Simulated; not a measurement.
# Ag3Ho4, PBE: a self-consistent calculation at fixed positions

Program: an electronic-structure code (development build), plane waves with its own PAW datasets. The cell is a crystal's, with a point defect. It was generated, and needn't be a real material.

## Input

Lengths are in Å, energies in eV and positions fractional. Keys for the starting density, mixing and convergence are left out.

```yaml
crystal:
  lattice:
    - [3.676056, 0.060441, -3.504376]
    - [0.141103, 7.454128, 0.020221]
    - [3.66013, 0.080662, 3.48845]
  atoms:
    - { symbol: Ag, position: [0.989554, 0.010636, 0.979382] }
    - { symbol: Ag, position: [0.995611, 0.502654, 0.018791] }
    - { symbol: Ag, position: [0.499371, 0.001231, 0.49133] }
    - { symbol: Ho, position: [0.010839, 0.240776, 0.49028] }
    - { symbol: Ho, position: [0.961712, 0.745757, 0.485096] }
    - { symbol: Ho, position: [0.500945, 0.255359, 0.039724] }
    - { symbol: Ho, position: [0.509013, 0.738681, 0.998627] }
kpoints:
  mp_grid: { grid: [4, 3, 4], shift: [0.5, 0.0, 0.5] }
magnetization:
  spin_polarized: false
scf:
  occupations: { method: fermi_dirac }
  lower_state_search: "off"
hamiltonian:
  pseudopotentials: { kind: paw }
  xc: pbe
basis:
  ecutwfc: 420
```

## Result

- Free energy: -68041.1864 eV per cell, -9720.1695 eV per atom (its zero depends on the PAW datasets)
- Energy extrapolated to zero smearing: -68039.7968 eV per cell
- Valence electrons: 141
- k-points at the start of the run: 24
- Spin: not polarised

Electrons near each atom are the smooth valence density's integral over a sphere (radii in Å: Ag 1.40, Ho 1.40). The spheres may overlap, only waves up to 11 Å⁻¹ are summed, and the values aren't ionic charges.

| Atom | Electrons |
|---|---|
| Ag 1 | 18.10 |
| Ag 2 | 18.15 |
| Ag 3 | 18.13 |
| Ho 4 | 18.95 |
| Ho 5 | 18.93 |
| Ho 6 | 18.94 |
| Ho 7 | 18.92 |

Long-wave Fourier components of the smooth valence density, as its integral over the cell times exp(-iG·r), in electrons:

| h k l | d, Å | Re | Im |
|---|---|---|---|
| 0 1 0 | 7.450 | 16.3 | -1.04 |
| 1 0 0 | 5.072 | 15.8 | 5.55 |
| 0 0 1 | 5.049 | 15.6 | -7.61 |
| 0 1 1 | 4.240 | -21.1 | 2.91 |
| 1 1 0 | 4.237 | -18.9 | -0.71 |
| 1 -1 0 | 4.150 | -7.28 | 1.28 |
| 0 1 -1 | 4.122 | -13.9 | -3.17 |
| 0 2 0 | 3.725 | -18.1 | -6.41 |
| 1 0 1 | 3.666 | -17.1 | 2.02 |
| 1 0 -1 | 3.496 | -17.1 | -2.44 |
| 1 1 1 | 3.340 | 22.3 | 4.22 |
| 1 -1 1 | 3.241 | 6.13 | 4.94 |
| 1 -1 -1 | 3.172 | 14.7 | -2.13 |
| 1 1 -1 | 3.158 | 13.6 | -4.34 |

This state isn't known to be the ground state.
